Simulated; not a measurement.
# I2O6Li2, PBEsol: a self-consistent calculation at fixed positions

Program: an electronic-structure code (development build), plane waves with its own PAW datasets. The cell is strained, with displaced atoms. It was generated, and needn't be a real material.

## Input

Lengths are in Å, energies in eV and positions fractional. Keys for the starting density, mixing and convergence are left out.

```yaml
crystal:
  lattice:
    - [2.762427, 4.865759, 0.074104]
    - [-2.778322, 4.874937, 0.097915]
    - [-0.022478, 0.093756, 5.257603]
  atoms:
    - { symbol: I, position: [0.325382, 0.380116, 0.284224] }
    - { symbol: I, position: [0.669406, 0.662758, 0.760516] }
    - { symbol: O, position: [0.326923, 0.656565, 0.999646] }
    - { symbol: O, position: [0.323681, 0.018111, 0.540647] }
    - { symbol: O, position: [0.007845, 0.327488, 0.990922] }
    - { symbol: O, position: [0.695421, 0.317979, 0.442925] }
    - { symbol: O, position: [0.635725, 0.015412, 0.011431] }
    - { symbol: O, position: [0.00595, 0.681732, 0.516208] }
    - { symbol: Li, position: [0.018387, 0.997926, 0.23372] }
    - { symbol: Li, position: [0.979399, 0.984877, 0.707919] }
kpoints:
  mp_grid: { grid: [4, 4, 4], shift: [0.0, 0.5, 0.5] }
magnetization:
  spin_polarized: false
scf:
  occupations: { method: fermi_dirac, width: 0.0123 }
  lower_state_search: "off"
hamiltonian:
  pseudopotentials: { kind: paw }
  xc: pbesol
basis:
  ecutwfc: 420
```

## Result

- Free energy: -18625.3106 eV per cell, -1862.5311 eV per atom (its zero depends on the PAW datasets)
- Energy extrapolated to zero smearing: -18625.3101 eV per cell
- Valence electrons: 76
- k-points at the start of the run: 32
- Spin: not polarised

Electrons near each atom are the smooth valence density's integral over a sphere (radii in Å: I 1.40, O 0.95, Li 1.40). The spheres may overlap, only waves up to 11 Å⁻¹ are summed, and the values aren't ionic charges.

| Atom | Electrons |
|---|---|
| I 1 | 14.80 |
| I 2 | 14.66 |
| O 3 | 5.51 |
| O 4 | 5.45 |
| O 5 | 5.43 |
| O 6 | 5.49 |
| O 7 | 5.41 |
| O 8 | 5.54 |
| Li 9 | 2.87 |
| Li 10 | 2.99 |

Long-wave Fourier components of the smooth valence density, as the integral over the cell of the density times exp(-iG·r), in electrons:

| h k l | d, Å | Re | Im |
|---|---|---|---|
| 0 0 1 | 5.255 | -1.79 | 0.18 |
| 1 1 0 | 4.868 | -5.88 | 1.75 |
| 0 1 0 | 4.822 | -11.0 | 1.01 |
| 1 0 0 | 4.809 | -7.32 | -1.07 |
| 1 1 1 | 3.636 | 19.9 | -8.09 |
| 0 1 1 | 3.598 | -18.7 | 5.04 |
| 1 0 1 | 3.566 | -18.1 | 2.40 |
| 1 0 -1 | 3.530 | 15.2 | 1.33 |
| 1 1 -1 | 3.510 | -20.8 | 2.14 |
| 0 1 -1 | 3.510 | 18.5 | -1.56 |
| 1 2 0 | 2.804 | 6.12 | -3.54 |
| 2 1 0 | 2.797 | 12.3 | -1.37 |
| 1 -1 0 | 2.770 | 8.23 | 2.24 |
| 0 0 2 | 2.627 | 2.42 | 3.34 |

This state isn't known to be the ground state.
